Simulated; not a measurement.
# Bi4Cm4, a composed functional: a self-consistent calculation at fixed positions

Program: an electronic-structure code (development build), plane waves with its own PAW datasets. The cell is strained, with displaced atoms. It was generated, and needn't be a real material.

## Input

Lengths are in Å, energies in eV and positions fractional. Keys for the starting density, mixing and convergence are left out.

```yaml
crystal:
  lattice:
    - [-3.058603, 0.013067, 3.174188]
    - [3.178655, -6.448506, 3.268106]
    - [3.147593, 6.443577, 3.289311]
  atoms:
    - { symbol: Bi, position: [0.010909, 0.99057, 0.011894] }
    - { symbol: Bi, position: [0.987851, 0.524163, 0.517422] }
    - { symbol: Bi, position: [0.495749, 0.995093, 0.500408] }
    - { symbol: Bi, position: [0.48383, 0.491344, 0.009538] }
    - { symbol: Cm, position: [0.990772, 0.24971, 0.742754] }
    - { symbol: Cm, position: [0.988314, 0.75173, 0.253966] }
    - { symbol: Cm, position: [0.499629, 0.251262, 0.250806] }
    - { symbol: Cm, position: [0.515937, 0.738583, 0.749628] }
kpoints:
  mp_grid: { grid: [4, 3, 3], shift: [0.5, 0.0, 0.0] }
magnetization:
  spin_polarized: false
scf:
  occupations: { method: fermi_dirac, width: 0.0142 }
  lower_state_search: "off"
hamiltonian:
  pseudopotentials: { kind: paw }
  xc: { exchange: pbe, correlation: vwn5 }
basis:
  ecutwfc: 420
```

## Result

- Free energy: -115206.5489 eV per cell, -14400.8186 eV per atom (its zero depends on the PAW datasets)
- Energy extrapolated to zero smearing: -115206.5412 eV per cell
- Valence electrons: 132
- k-points at the start of the run: 18
- Spin: not polarised

Electrons near each atom are the smooth valence density's integral over a sphere (radii in Å: Bi 1.40, Cm 1.40). The spheres may overlap, only waves up to 11 Å⁻¹ are summed, and the values aren't ionic charges.

| Atom | Electrons |
|---|---|
| Bi 1 | 13.10 |
| Bi 2 | 13.16 |
| Bi 3 | 13.12 |
| Bi 4 | 13.12 |
| Cm 5 | 15.48 |
| Cm 6 | 15.52 |
| Cm 7 | 15.49 |
| Cm 8 | 15.53 |

Long-wave Fourier components of the smooth valence density, as its integral over the cell times exp(-iG·r), in electrons:

| h k l | d, Å | Re | Im |
|---|---|---|---|
| 0 1 0 | 7.442 | -0.92 | 2.48 |
| 0 0 1 | 7.433 | -1.21 | -0.32 |
| 0 1 -1 | 6.446 | -0.06 | 0.75 |
| 0 1 1 | 4.553 | -0.37 | -4.01 |
| 1 0 0 | 4.405 | 0.01 | 1.67 |
| 0 2 -1 | 3.888 | -1.43 | 4.85 |
| 0 1 -2 | 3.884 | 2.28 | 0.00 |
| 1 0 1 | 3.846 | -1.90 | -1.29 |
| 1 1 0 | 3.835 | -0.39 | 1.64 |
| 1 -1 0 | 3.748 | 2.63 | -3.14 |
| 1 0 -1 | 3.736 | 0.58 | -3.17 |
| 0 2 0 | 3.721 | -8.00 | -1.38 |
| 0 0 2 | 3.717 | -7.84 | -5.24 |
| 1 -1 1 | 3.647 | -7.49 | -0.96 |

A later search on this cell and these settings reached a state 5.7 meV per atom lower, so the state above isn't the ground state.
